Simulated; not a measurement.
# V2Cl4, PBE: a self-consistent calculation at fixed positions

Program: an electronic-structure code (development build), plane waves with its own PAW datasets. The cell is a known structure type with other elements put in, at an estimated volume. It was generated, and needn't be a real material.

## Input

Lengths are in Å, energies in eV and positions fractional. Keys for the starting density, mixing and convergence are left out.

```yaml
crystal:
  lattice:
    - [1.12032031, -3.44492874, 0.0]
    - [0.0, 1.90463092, -3.08140309]
    - [11.71328552, 0.0, 0.0]
  atoms:
    - { symbol: V, position: [0.0, 0.0, 0.0], spin: 2.0 }
    - { symbol: V, position: [0.0, 0.0, 0.5], spin: -2.0 }
    - { symbol: Cl, position: [0.5, 0.75, 0.375] }
    - { symbol: Cl, position: [0.5, 0.75, 0.875] }
    - { symbol: Cl, position: [0.5, 0.25, 0.125] }
    - { symbol: Cl, position: [0.5, 0.25, 0.625] }
kpoints:
  mp_grid: { grid: [6, 6, 2], shift: [0.5, 0.0, 0.0] }
magnetization:
  spin_polarized: true
scf:
  occupations: { method: fermi_dirac }
hamiltonian:
  pseudopotentials: { kind: paw }
  xc: pbe
basis:
  ecutwfc: 420
```

## Result

- Free energy: -10149.5592 eV per cell, -1691.5932 eV per atom (its zero depends on the PAW datasets)
- Energy extrapolated to zero smearing: -10149.5579 eV per cell
- Valence electrons: 54
- k-points at the start of the run: 24
- Spin: collinear
- Total spin moment of the cell: about 0.0 μB

Electrons near each atom are the smooth valence density's integral over a sphere (radii in Å: V 1.40, Cl 1.28). The spheres may overlap, only waves up to 11 Å⁻¹ are summed, and the values aren't ionic charges. The spin moments are the program's own, from other spheres that don't overlap.

| Atom | Electrons | Spin moment, μB |
|---|---|---|
| V 1 | 11.99 | 2.46 |
| V 2 | 11.99 | -2.46 |
| Cl 3 | 6.27 | 0.00 |
| Cl 4 | 6.27 | 0.00 |
| Cl 5 | 6.27 | 0.00 |
| Cl 6 | 6.27 | 0.00 |

Long-wave Fourier components of the smooth valence density, as the integral over the cell of the density times exp(-iG·r), in electrons:

| h k l | d, Å | Re | Im |
|---|---|---|---|
| 0 0 2 | 5.471 | 22.1 | 0.00 |
| 0 1 0 | 3.081 | 17.0 | 0.00 |
| 1 0 2 | 3.081 | 17.0 | 0.00 |
| 1 -1 0 | 3.081 | 17.0 | 0.00 |
| 0 1 2 | 2.930 | 2.91 | 0.00 |
| 1 0 0 | 2.930 | 2.91 | 0.00 |
| 1 -1 2 | 2.930 | 2.91 | 0.00 |
| 0 0 4 | 2.735 | 3.65 | 0.00 |
| 1 0 4 | 2.492 | 24.7 | 0.00 |
| 0 1 -2 | 2.492 | 24.7 | 0.00 |
| 1 -1 -2 | 2.492 | 24.7 | 0.00 |
| 1 0 -2 | 2.268 | 13.2 | 0.00 |
| 0 1 4 | 2.268 | 13.2 | 0.00 |
| 1 -1 4 | 2.268 | 13.2 | 0.00 |

This state isn't known to be the ground state.
